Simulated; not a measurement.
# Pb4O4H4Br4, r2SCAN: a self-consistent calculation at fixed positions

Program: an electronic-structure code (development build), plane waves with its own PAW datasets. The cell is a known structure type with other elements put in, then strained and with its atoms displaced. It was generated, and needn't be a real material.

## Input

Lengths are in Å, energies in eV and positions fractional. Keys for the starting density, mixing and convergence are left out.

```yaml
crystal:
  lattice:
    - [7.304502, 0.051165, 0.009619]
    - [0.027535, 3.913133, 0.003534]
    - [0.012874, 0.008789, 9.615752]
  atoms:
    - { symbol: Pb, position: [0.819913, 0.247597, 0.577397] }
    - { symbol: Pb, position: [0.683144, 0.749345, 0.088424] }
    - { symbol: Pb, position: [0.319415, 0.272245, 0.921187] }
    - { symbol: Pb, position: [0.191224, 0.728394, 0.422105] }
    - { symbol: O, position: [0.882441, 0.742637, 0.466507] }
    - { symbol: O, position: [0.615558, 0.251738, 0.977925] }
    - { symbol: O, position: [0.382057, 0.749349, 0.027693] }
    - { symbol: O, position: [0.111436, 0.247046, 0.524383] }
    - { symbol: H, position: [0.756899, 0.743149, 0.410209] }
    - { symbol: H, position: [0.739401, 0.251507, 0.910777] }
    - { symbol: H, position: [0.254605, 0.762102, 0.092121] }
    - { symbol: H, position: [0.238503, 0.241789, 0.595943] }
    - { symbol: Br, position: [0.544674, 0.254255, 0.318415] }
    - { symbol: Br, position: [0.951925, 0.762074, 0.824641] }
    - { symbol: Br, position: [0.050335, 0.25046, 0.175565] }
    - { symbol: Br, position: [0.456422, 0.750701, 0.679095] }
kpoints:
  mp_grid: { grid: [3, 5, 2], shift: [0.5, 0.5, 0.0] }
magnetization:
  spin_polarized: false
scf:
  occupations: { method: fermi_dirac }
  lower_state_search: "off"
hamiltonian:
  pseudopotentials: { kind: paw }
  xc: r2scan
basis:
  ecutwfc: 500
```

## Result

- Free energy: -61197.9379 eV per cell, -3824.8711 eV per atom (its zero depends on the PAW datasets)
- Energy extrapolated to zero smearing: -61197.9379 eV per cell
- Valence electrons: 112
- k-points at the start of the run: 16
- Spin: not polarised

Electrons near each atom are the smooth valence density's integral over a sphere (radii in Å: Pb 1.40, O 0.95, H 0.66, Br 1.40). The spheres may overlap, only waves up to 11 Å⁻¹ are summed, and the values aren't ionic charges.

| Atom | Electrons |
|---|---|
| Pb 1 | 12.00 |
| Pb 2 | 11.97 |
| Pb 3 | 12.01 |
| Pb 4 | 11.97 |
| O 5 | 5.84 |
| O 6 | 5.82 |
| O 7 | 5.82 |
| O 8 | 5.80 |
| H 9 | 0.83 |
| H 10 | 0.75 |
| H 11 | 0.74 |
| H 12 | 0.68 |
| Br 13 | 6.13 |
| Br 14 | 6.11 |
| Br 15 | 6.12 |
| Br 16 | 6.11 |

Long-wave Fourier components of the smooth valence density, as its integral over the cell times exp(-iG·r), in electrons:

| h k l | d, Å | Re | Im |
|---|---|---|---|
| 0 0 1 | 9.616 | -0.03 | -1.26 |
| 1 0 0 | 7.304 | -0.51 | -0.18 |
| 1 0 1 | 5.824 | -22.8 | 0.24 |
| 1 0 -1 | 5.809 | -23.7 | -0.68 |
| 0 0 2 | 4.808 | 31.2 | -0.49 |
| 1 0 2 | 4.021 | 19.4 | -0.55 |
| 1 0 -2 | 4.011 | -18.1 | -1.21 |
| 0 1 0 | 3.913 | -2.37 | -0.01 |
| 2 0 0 | 3.652 | -11.1 | 0.93 |
| 0 1 1 | 3.627 | 7.87 | 0.33 |
| 0 1 -1 | 3.622 | -7.72 | -0.69 |
| 1 1 0 | 3.469 | 0.48 | 1.38 |
| 1 -1 0 | 3.429 | 0.40 | 2.43 |
| 2 0 1 | 3.417 | -15.2 | 0.40 |

This state isn't known to be the ground state.
